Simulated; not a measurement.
# CCl2H2, BLYP: a self-consistent calculation at fixed positions

Program: an electronic-structure code (development build), plane waves with its own PAW datasets. The system is an isolated atom, molecule or cluster in a periodic box.

## Input

Lengths are in Å, energies in eV and positions fractional. Keys for the starting density, mixing and convergence are left out.

```yaml
crystal:
  lattice:
    - [10.549564, 0.0, 0.0]
    - [0.0, 10.411236, 0.0]
    - [0.0, 0.0, 11.031883]
  atoms:
    - { symbol: C, position: [0.507891177, 0.523698769, 0.506863408] }
    - { symbol: Cl, position: [0.433953852, 0.409311407, 0.613716199] }
    - { symbol: H, position: [0.548346722, 0.590688593, 0.54002034] }
    - { symbol: H, position: [0.596055573, 0.457375887, 0.448617284] }
    - { symbol: Cl, position: [0.403944427, 0.558113728, 0.386283801] }
kpoints:
  mp_grid: { grid: [1, 1, 1], shift: [0.0, 0.0, 0.0] }
magnetization:
  spin_polarized: false
scf:
  occupations: { method: fixed }
  lower_state_search: "off"
hamiltonian:
  pseudopotentials: { kind: paw }
  xc: blyp
basis:
  ecutwfc: 420
```

## Result

- Free energy: -2452.2499 eV per cell, -490.4500 eV per atom (its zero depends on the PAW datasets)
- Valence electrons: 20
- k-points at the start of the run: 1
- Spin: not polarised

Electrons near each atom are the smooth valence density's integral over a sphere (radii in Å: C 1.06, Cl 1.28, H 0.66). The spheres may overlap, only waves up to 11 Å⁻¹ are summed, and the values aren't ionic charges.

| Atom | Electrons |
|---|---|
| C 1 | 4.31 |
| Cl 2 | 6.23 |
| H 3 | 1.17 |
| H 4 | 0.66 |
| Cl 5 | 6.33 |

Long-wave Fourier components of the smooth valence density, as its integral over the cell times exp(-iG·r), in electrons:

| h k l | d, Å | Re | Im |
|---|---|---|---|
| 0 0 1 | 11.032 | -15.6 | 0.10 |
| 1 0 0 | 10.550 | -17.0 | -5.52 |
| 0 1 0 | 10.411 | -17.2 | -0.44 |
| 1 0 1 | 7.625 | 12.8 | 3.27 |
| 1 0 -1 | 7.625 | 14.0 | 4.27 |
| 0 1 1 | 7.572 | 17.0 | 0.41 |
| 0 1 -1 | 7.572 | 10.0 | -0.15 |
| 1 1 0 | 7.410 | 14.5 | 5.08 |
| 1 -1 0 | 7.410 | 14.7 | 4.10 |
| 1 1 1 | 6.151 | -13.7 | -4.82 |
| 1 1 -1 | 6.151 | -9.21 | -1.74 |
| 1 -1 1 | 6.151 | -8.12 | -1.16 |
| 1 -1 -1 | 6.151 | -15.2 | -4.71 |
| 0 0 2 | 5.516 | 6.31 | -0.16 |

This state isn't known to be the ground state.
